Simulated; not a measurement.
# O4SmClBi2Se2Fe2, PBE: a self-consistent calculation at fixed positions

Program: an electronic-structure code (development build), plane waves with its own PAW datasets. The cell is a stack of two films. It was generated, and needn't be a real material.

## Input

Lengths are in Å, energies in eV and positions fractional. Keys for the starting density, mixing and convergence are left out.

```yaml
crystal:
  lattice:
    - [4.635368, -0.013656, 0.002788]
    - [-0.011139, 3.779097, 0.00084]
    - [0.007417, 0.00274, 12.269455]
  atoms:
    - { symbol: O, position: [0.370487, 0.733654, 0.557936] }
    - { symbol: O, position: [0.851149, 0.2053, 0.553779] }
    - { symbol: O, position: [0.361935, 0.708655, 0.149371] }
    - { symbol: O, position: [0.901943, 0.221599, 0.143719] }
    - { symbol: Sm, position: [0.866077, 0.67579, 0.042738] }
    - { symbol: Cl, position: [0.865575, 0.71312, 0.337294] }
    - { symbol: Bi, position: [0.376111, 0.200264, 0.483444] }
    - { symbol: Bi, position: [0.379505, 0.204346, 0.222133] }
    - { symbol: Se, position: [0.027627, 0.066008, 0.702486] }
    - { symbol: Se, position: [0.530931, 0.568191, 0.872929] }
    - { symbol: Fe, position: [0.752236, 0.046996, 0.876997] }
    - { symbol: Fe, position: [0.74603, 0.582616, 0.695127] }
kpoints:
  mp_grid: { grid: [4, 5, 2], shift: [0.5, 0.0, 0.0] }
magnetization:
  spin_polarized: false
scf:
  occupations: { method: fermi_dirac }
  lower_state_search: "off"
hamiltonian:
  pseudopotentials: { kind: paw }
  xc: pbe
basis:
  ecutwfc: 420
```

## Result

- Free energy: -56279.6189 eV per cell, -4689.9682 eV per atom (its zero depends on the PAW datasets)
- Energy extrapolated to zero smearing: -56279.1987 eV per cell
- Valence electrons: 141
- k-points at the start of the run: 20
- Spin: not polarised

Electrons near each atom are the smooth valence density's integral over a sphere (radii in Å: O 0.95, Sm 1.40, Cl 1.28, Bi 1.40, Se 1.40, Fe 1.40). The spheres may overlap, only waves up to 11 Å⁻¹ are summed, and the values aren't ionic charges.

| Atom | Electrons |
|---|---|
| O 1 | 5.68 |
| O 2 | 5.53 |
| O 3 | 5.72 |
| O 4 | 5.64 |
| Sm 5 | 13.96 |
| Cl 6 | 6.19 |
| Bi 7 | 12.84 |
| Bi 8 | 12.79 |
| Se 9 | 15.19 |
| Se 10 | 15.60 |
| Fe 11 | 16.26 |
| Fe 12 | 15.67 |

Long-wave Fourier components of the smooth valence density, as its integral over the cell times exp(-iG·r), in electrons:

| h k l | d, Å | Re | Im |
|---|---|---|---|
| 0 0 1 | 12.269 | 7.72 | 21.0 |
| 0 0 2 | 6.135 | -8.28 | -9.55 |
| 1 0 0 | 4.635 | -3.94 | 24.9 |
| 1 0 1 | 4.338 | -24.5 | 24.5 |
| 1 0 -1 | 4.334 | 25.2 | 13.7 |
| 0 0 3 | 4.090 | -14.1 | 6.11 |
| 0 1 0 | 3.779 | 1.53 | -1.41 |
| 1 0 2 | 3.700 | -14.1 | -20.8 |
| 1 0 -2 | 3.696 | 3.73 | 16.7 |
| 0 1 1 | 3.612 | -11.9 | 14.2 |
| 0 1 -1 | 3.611 | 0.32 | 13.0 |
| 0 1 2 | 3.218 | -2.04 | 6.67 |
| 0 1 -2 | 3.217 | -2.08 | 1.14 |
| 1 0 3 | 3.069 | 32.8 | -7.81 |

This state isn't known to be the ground state.
